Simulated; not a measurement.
# RhFe, PBE: a self-consistent calculation at fixed positions

Program: an electronic-structure code (development build), plane waves with its own PAW datasets. The cell matches entry 1541194 of the Crystallography Open Database, at 0.972 times its volume per atom.

## Input

Lengths are in Å, energies in eV and positions fractional. Keys for the starting density, mixing and convergence are left out.

```yaml
crystal:
  lattice:
    - [2.964422, 0.0, 0.0]
    - [0.0, 2.964422, 0.0]
    - [0.0, 0.0, 2.964422]
  atoms:
    - { symbol: Rh, position: [0.5, 0.5, 0.5] }
    - { symbol: Fe, position: [0.0, 0.0, 0.0] }
kpoints:
  mp_grid: { grid: [6, 6, 6], shift: [0.5, 0.5, 0.5] }
magnetization:
  spin_polarized: false
scf:
  occupations: { method: fermi_dirac }
  lower_state_search: "off"
hamiltonian:
  pseudopotentials: { kind: paw }
  xc: pbe
basis:
  ecutwfc: 420
```

## Result

- Free energy: -10882.5290 eV per cell, -5441.2645 eV per atom (its zero depends on the PAW datasets)
- Energy extrapolated to zero smearing: -10882.4192 eV per cell
- Valence electrons: 33
- k-points at the start of the run: 10
- Spin: not polarised

Electrons near each atom are the smooth valence density's integral over a sphere (radii in Å: Rh 1.40, Fe 1.40). The spheres may overlap, only waves up to 11 Å⁻¹ are summed, and the values aren't ionic charges.

| Atom | Electrons |
|---|---|
| Rh 1 | 16.42 |
| Fe 2 | 15.88 |

Long-wave Fourier components of the smooth valence density, as its integral over the cell times exp(-iG·r), in electrons:

| h k l | d, Å | Re | Im |
|---|---|---|---|
| 0 0 1 | 2.964 | 0.78 | 0.00 |
| 0 1 0 | 2.964 | 0.78 | 0.00 |
| 1 0 0 | 2.964 | 0.78 | 0.00 |
| 0 1 1 | 2.096 | 15.8 | 0.00 |
| 0 1 -1 | 2.096 | 15.8 | 0.00 |
| 1 0 1 | 2.096 | 15.8 | 0.00 |
| 1 0 -1 | 2.096 | 15.8 | 0.00 |
| 1 1 0 | 2.096 | 15.8 | 0.00 |
| 1 -1 0 | 2.096 | 15.8 | 0.00 |
| 1 1 1 | 1.712 | 2.01 | 0.00 |
| 1 1 -1 | 1.712 | 2.01 | 0.00 |
| 1 -1 1 | 1.712 | 2.01 | 0.00 |
| 1 -1 -1 | 1.712 | 2.01 | 0.00 |
| 0 0 2 | 1.482 | 9.51 | 0.00 |

This state isn't known to be the ground state.
